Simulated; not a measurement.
# Tm2Hg2, PBE: a self-consistent calculation at fixed positions

Program: an electronic-structure code (development build), plane waves with its own PAW datasets. The cell matches entry 1523867 of the Crystallography Open Database, at 1.043 times its volume per atom.

## Input

Lengths are in Å, energies in eV and positions fractional. Keys for the starting density, mixing and convergence are left out.

```yaml
crystal:
  lattice:
    - [3.68298052, 0.0, 3.68298052]
    - [0.0, 3.68298052, 0.0]
    - [3.68298052, 0.0, -3.68298052]
  atoms:
    - { symbol: Tm, position: [0.0, 0.5, 0.5], spin: 2.0 }
    - { symbol: Tm, position: [0.5, 0.5, 0.0], spin: -2.0 }
    - { symbol: Hg, position: [0.0, 0.0, 0.0] }
    - { symbol: Hg, position: [0.5, 0.0, 0.5] }
kpoints:
  mp_grid: { grid: [4, 5, 4], shift: [0.0, 0.5, 0.0] }
magnetization:
  spin_polarized: true
scf:
  occupations: { method: methfessel_paxton, width: 0.019 }
hamiltonian:
  pseudopotentials: { kind: paw }
  xc: pbe
basis:
  ecutwfc: 420
```

## Result

- Free energy: -53452.1980 eV per cell, -13363.0495 eV per atom (its zero depends on the PAW datasets)
- Energy extrapolated to zero smearing: -53452.1979 eV per cell
- Valence electrons: 86
- k-points at the start of the run: 42 (the crystal's symmetry wasn't imposed)
- Spin: collinear
- Total spin moment of the cell: about 0.0 μB

Electrons near each atom are the smooth valence density's integral over a sphere (radii in Å: Tm 1.40, Hg 1.40). The spheres may overlap, only waves up to 11 Å⁻¹ are summed, and the values aren't ionic charges. The spin moments are the program's own, from other spheres that don't overlap.

| Atom | Electrons | Spin moment, μB |
|---|---|---|
| Tm 1 | 20.85 | 1.29 |
| Tm 2 | 20.85 | -1.29 |
| Hg 3 | 18.65 | 0.00 |
| Hg 4 | 18.65 | 0.00 |

Long-wave Fourier components of the smooth valence density, as its integral over the cell times exp(-iG·r), in electrons:

| h k l | d, Å | Re | Im |
|---|---|---|---|
| 0 1 0 | 3.683 | -5.90 | 0.00 |
| 1 0 1 | 3.683 | -5.94 | 0.00 |
| 1 0 -1 | 3.683 | -5.94 | 0.00 |
| 0 0 2 | 2.604 | 50.7 | 0.00 |
| 1 1 1 | 2.604 | 50.6 | 0.00 |
| 1 1 -1 | 2.604 | 50.6 | 0.00 |
| 1 -1 1 | 2.604 | 50.6 | 0.00 |
| 1 -1 -1 | 2.604 | 50.6 | 0.00 |
| 2 0 0 | 2.604 | 50.7 | 0.00 |
| 0 1 2 | 2.126 | -7.96 | 0.00 |
| 0 1 -2 | 2.126 | -7.96 | 0.00 |
| 2 1 0 | 2.126 | -7.96 | 0.00 |
| 2 -1 0 | 2.126 | -7.96 | 0.00 |
| 0 2 0 | 1.841 | 34.8 | 0.00 |

This state isn't known to be the ground state. An open f shell has many self-consistent states, and a run often ends in a higher one.
